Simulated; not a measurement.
# TlCl5, a composed functional: a self-consistent calculation at fixed positions

Program: an electronic-structure code (development build), plane waves with its own PAW datasets. The system is an isolated atom, molecule or cluster in a periodic box.

## Input

Lengths are in Å, energies in eV and positions fractional. Keys for the starting density, mixing and convergence are left out.

```yaml
crystal:
  lattice:
    - [14.529387, 0.0, 0.0]
    - [0.0, 14.529387, 0.0]
    - [0.0, 0.0, 14.529387]
  atoms:
    - { symbol: Tl, position: [0.5, 0.5, 0.5] }
    - { symbol: Cl, position: [0.673780817, 0.5, 0.5] }
    - { symbol: Cl, position: [0.413109591, 0.650498602, 0.5] }
    - { symbol: Cl, position: [0.413109591, 0.349501398, 0.5] }
    - { symbol: Cl, position: [0.5, 0.5, 0.673780817] }
    - { symbol: Cl, position: [0.5, 0.5, 0.326219183] }
kpoints:
  mp_grid: { grid: [1, 1, 1], shift: [0.0, 0.0, 0.0] }
magnetization:
  spin_polarized: false
scf:
  occupations: { method: fermi_dirac }
  lower_state_search: "off"
hamiltonian:
  pseudopotentials: { kind: paw }
  xc: { exchange: r2scan, correlation: pbesol }
basis:
  ecutwfc: 500
```

## Result

- Free energy: -16906.0498 eV per cell, -2817.6750 eV per atom (its zero depends on the PAW datasets)
- Energy extrapolated to zero smearing: -16905.7991 eV per cell
- Valence electrons: 48
- k-points at the start of the run: 1
- Spin: not polarised

Electrons near each atom are the smooth valence density's integral over a sphere (radii in Å: Tl 1.40, Cl 1.28). The spheres may overlap, only waves up to 11 Å⁻¹ are summed, and the values aren't ionic charges.

| Atom | Electrons |
|---|---|
| Tl 1 | 11.17 |
| Cl 2 | 6.07 |
| Cl 3 | 6.07 |
| Cl 4 | 6.07 |
| Cl 5 | 6.05 |
| Cl 6 | 6.05 |

Long-wave Fourier components of the smooth valence density, as its integral over the cell times exp(-iG·r), in electrons:

| h k l | d, Å | Re | Im |
|---|---|---|---|
| 0 0 1 | 14.529 | -39.1 | 0.00 |
| 0 1 0 | 14.529 | -40.8 | 0.00 |
| 1 0 0 | 14.529 | -40.8 | -1.03 |
| 0 1 1 | 10.274 | 32.4 | 0.00 |
| 0 1 -1 | 10.274 | 32.4 | 0.00 |
| 1 0 1 | 10.274 | 32.4 | 0.99 |
| 1 0 -1 | 10.274 | 32.4 | 0.99 |
| 1 1 0 | 10.274 | 34.8 | -1.85 |
| 1 -1 0 | 10.274 | 34.8 | -1.85 |
| 1 1 1 | 8.389 | -26.9 | 1.79 |
| 1 1 -1 | 8.389 | -26.9 | 1.79 |
| 1 -1 1 | 8.389 | -26.9 | 1.79 |
| 1 -1 -1 | 8.389 | -26.9 | 1.79 |
| 0 0 2 | 7.265 | 22.7 | 0.00 |

This state isn't known to be the ground state.
